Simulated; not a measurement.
# CsHgCl3, a composed functional: a self-consistent calculation at fixed positions

Program: an electronic-structure code (development build), plane waves with its own PAW datasets. The cell matches entry 1010121 of the Crystallography Open Database, at 0.977 times its volume per atom.

## Input

Lengths are in Å, energies in eV and positions fractional. Keys for the starting density, mixing and convergence are left out.

```yaml
crystal:
  lattice:
    - [5.397232, 0.0, 0.0]
    - [0.0, 5.397232, 0.0]
    - [0.0, 0.0, 5.397232]
  atoms:
    - { symbol: Cs, position: [0.0, 0.0, 0.0] }
    - { symbol: Hg, position: [0.5, 0.5, 0.5] }
    - { symbol: Cl, position: [0.0, 0.5, 0.5] }
    - { symbol: Cl, position: [0.5, 0.0, 0.5] }
    - { symbol: Cl, position: [0.5, 0.5, 0.0] }
kpoints:
  mp_grid: { grid: [4, 4, 4], shift: [0.5, 0.5, 0.5] }
magnetization:
  spin_polarized: false
scf:
  occupations: { method: fermi_dirac }
  lower_state_search: "off"
hamiltonian:
  pseudopotentials: { kind: paw }
  xc:
    exchange: { pbe: { weight: 1.0, kappa: 0.636, mu: 0.1799 } }
    correlation: pbesol
basis:
  ecutwfc: 420
```

## Result

- Free energy: -22621.9293 eV per cell, -4524.3859 eV per atom (its zero depends on the PAW datasets)
- Energy extrapolated to zero smearing: -22621.9251 eV per cell
- Valence electrons: 50
- k-points at the start of the run: 4
- Spin: not polarised

Electrons near each atom are the smooth valence density's integral over a sphere (radii in Å: Cs 1.40, Hg 1.40, Cl 1.28). The spheres may overlap, only waves up to 11 Å⁻¹ are summed, and the values aren't ionic charges.

| Atom | Electrons |
|---|---|
| Cs 1 | 6.66 |
| Hg 2 | 18.37 |
| Cl 3 | 6.15 |
| Cl 4 | 6.15 |
| Cl 5 | 6.15 |

Long-wave Fourier components of the smooth valence density, as its integral over the cell times exp(-iG·r), in electrons:

| h k l | d, Å | Re | Im |
|---|---|---|---|
| 0 0 1 | 5.397 | -16.5 | 0.00 |
| 0 1 0 | 5.397 | -16.5 | 0.00 |
| 1 0 0 | 5.397 | -16.5 | 0.00 |
| 0 1 1 | 3.816 | 14.4 | 0.00 |
| 0 1 -1 | 3.816 | 14.4 | 0.00 |
| 1 0 1 | 3.816 | 14.4 | 0.00 |
| 1 0 -1 | 3.816 | 14.4 | 0.00 |
| 1 1 0 | 3.816 | 14.4 | 0.00 |
| 1 -1 0 | 3.816 | 14.4 | 0.00 |
| 1 1 1 | 3.116 | 1.47 | 0.00 |
| 1 1 -1 | 3.116 | 1.47 | 0.00 |
| 1 -1 1 | 3.116 | 1.47 | 0.00 |
| 1 -1 -1 | 3.116 | 1.47 | 0.00 |
| 0 0 2 | 2.699 | 22.5 | 0.00 |

This state isn't known to be the ground state.
